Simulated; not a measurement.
# Ag4As8, a composed functional: a self-consistent calculation at fixed positions

Program: an electronic-structure code (development build), plane waves with its own PAW datasets. The cell is a known structure type with other elements put in, then strained and with its atoms displaced. It was generated, and needn't be a real material.

## Input

Lengths are in Å, energies in eV and positions fractional. Keys for the starting density, mixing and convergence are left out.

```yaml
crystal:
  lattice:
    - [6.347806, 0.110081, -0.045783]
    - [0.089576, 5.464778, 0.131292]
    - [3.11939, 0.240827, 7.644081]
  atoms:
    - { symbol: Ag, position: [0.735153, 0.448622, 0.394014] }
    - { symbol: Ag, position: [0.768708, 0.952852, 0.092272] }
    - { symbol: Ag, position: [0.257227, 0.552129, 0.594246] }
    - { symbol: Ag, position: [0.239342, 0.049671, 0.906568] }
    - { symbol: As, position: [0.576304, 0.768504, 0.703291] }
    - { symbol: As, position: [0.925417, 0.273501, 0.794955] }
    - { symbol: As, position: [0.418258, 0.234895, 0.3019] }
    - { symbol: As, position: [0.08609, 0.724065, 0.194192] }
    - { symbol: As, position: [0.824492, 0.087002, 0.581763] }
    - { symbol: As, position: [0.666364, 0.589113, 0.918854] }
    - { symbol: As, position: [0.165864, 0.903384, 0.419466] }
    - { symbol: As, position: [0.33175, 0.402013, 0.079593] }
kpoints:
  mp_grid: { grid: [3, 4, 3], shift: [0.0, 0.0, 0.0] }
magnetization:
  spin_polarized: false
scf:
  occupations: { method: fermi_dirac }
  lower_state_search: "off"
hamiltonian:
  pseudopotentials: { kind: paw }
  xc: { exchange: r2scan, correlation: pbesol }
basis:
  ecutwfc: 500
```

## Result

- Free energy: -69409.9402 eV per cell, -5784.1617 eV per atom (its zero depends on the PAW datasets)
- Energy extrapolated to zero smearing: -69409.9382 eV per cell
- Valence electrons: 196
- k-points at the start of the run: 19
- Spin: not polarised

Electrons near each atom are the smooth valence density's integral over a sphere (radii in Å: Ag 1.40, As 1.40). The spheres may overlap, only waves up to 11 Å⁻¹ are summed, and the values aren't ionic charges.

| Atom | Electrons |
|---|---|
| Ag 1 | 18.02 |
| Ag 2 | 18.01 |
| Ag 3 | 18.07 |
| Ag 4 | 18.05 |
| As 5 | 14.38 |
| As 6 | 14.27 |
| As 7 | 14.33 |
| As 8 | 14.29 |
| As 9 | 14.38 |
| As 10 | 14.48 |
| As 11 | 14.37 |
| As 12 | 14.50 |

Long-wave Fourier components of the smooth valence density, as its integral over the cell times exp(-iG·r), in electrons:

| h k l | d, Å | Re | Im |
|---|---|---|---|
| 0 0 1 | 7.660 | 1.18 | -0.30 |
| 1 0 0 | 5.894 | 0.17 | -1.06 |
| 1 0 1 | 5.830 | -12.0 | 0.04 |
| 0 1 0 | 5.458 | -0.89 | -0.17 |
| 0 1 1 | 4.551 | 10.3 | 0.96 |
| 0 1 -1 | 4.346 | 12.1 | -1.70 |
| 1 1 1 | 4.087 | 18.0 | -2.87 |
| 1 1 0 | 4.031 | 18.9 | 1.33 |
| 1 0 -1 | 4.009 | 4.09 | -0.01 |
| 1 -1 0 | 3.979 | 17.5 | 0.02 |
| 1 0 2 | 3.948 | -0.40 | -4.26 |
| 1 -1 1 | 3.888 | -17.7 | -1.43 |
| 0 0 2 | 3.830 | 7.54 | 0.12 |
| 1 1 2 | 3.292 | 89.8 | 3.95 |

This state isn't known to be the ground state.
